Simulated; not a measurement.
# SiEuO4Li2, r2SCAN: a self-consistent calculation at fixed positions

Program: an electronic-structure code (development build), plane waves with its own PAW datasets. The cell is a known structure type with other elements put in, then strained and with its atoms displaced. It was generated, and needn't be a real material.

## Input

Lengths are in Å, energies in eV and positions fractional. Keys for the starting density, mixing and convergence are left out.

```yaml
crystal:
  lattice:
    - [-2.436564, 2.58043, 3.358786]
    - [2.552267, -2.343361, 3.264347]
    - [2.366653, 2.27345, -3.174314]
  atoms:
    - { symbol: Si, position: [0.999348, 0.998809, 0.990909] }
    - { symbol: Eu, position: [0.515092, 0.509725, 0.015472] }
    - { symbol: O, position: [0.338075, 0.351042, 0.390273] }
    - { symbol: O, position: [0.672492, 0.052379, 0.986633] }
    - { symbol: O, position: [0.93738, 0.947781, 0.618533] }
    - { symbol: O, position: [0.020913, 0.64547, 0.974265] }
    - { symbol: Li, position: [0.770251, 0.279336, 0.513713] }
    - { symbol: Li, position: [0.261631, 0.76218, 0.510671] }
kpoints:
  mp_grid: { grid: [5, 5, 5], shift: [0.0, 0.5, 0.5] }
magnetization:
  spin_polarized: false
scf:
  occupations: { method: fermi_dirac }
  lower_state_search: standard
hamiltonian:
  pseudopotentials: { kind: paw }
  xc: r2scan
basis:
  ecutwfc: 500
```

## Result

- Free energy: -12107.1980 eV per cell, -1513.3998 eV per atom (its zero depends on the PAW datasets)
- Valence electrons: 51
- Spin: not polarised

Electrons near each atom are the smooth valence density's integral over a sphere (radii in Å: Si 1.40, Eu 1.40, O 0.95, Li 1.40). The spheres may overlap, only waves up to 11 Å⁻¹ are summed, and the values aren't ionic charges.

| Atom | Electrons |
|---|---|
| Si 1 | 7.67 |
| Eu 2 | 15.05 |
| O 3 | 5.86 |
| O 4 | 5.93 |
| O 5 | 6.04 |
| O 6 | 5.90 |
| Li 7 | 4.33 |
| Li 8 | 4.06 |

Long-wave Fourier components of the smooth valence density, as the integral over the cell of the density times exp(-iG·r), in electrons:

| h k l | d, Å | Re | Im |
|---|---|---|---|
| 1 0 0 | 4.052 | -5.35 | 2.66 |
| 0 1 0 | 4.016 | -6.94 | 0.74 |
| 1 0 -1 | 3.874 | -4.59 | 0.08 |
| 0 1 -1 | 3.774 | -5.10 | -1.32 |
| 1 -1 0 | 3.503 | 11.1 | 0.16 |
| 0 0 1 | 3.398 | 10.4 | 0.78 |
| 1 1 -1 | 3.303 | 3.78 | -0.14 |
| 1 1 0 | 2.467 | 10.7 | 11.7 |
| 1 -1 -1 | 2.457 | 0.02 | 0.86 |
| 2 0 -1 | 2.437 | 11.8 | -13.5 |
| 1 -1 1 | 2.421 | 0.48 | -2.05 |
| 0 2 -1 | 2.371 | 10.5 | -14.2 |
| 1 1 -2 | 2.281 | 11.0 | 12.1 |
| 2 -1 0 | 2.119 | -8.39 | -5.91 |

This state isn't known to be the ground state. Spin polarisation was switched off, and a magnetic state may lie much lower.
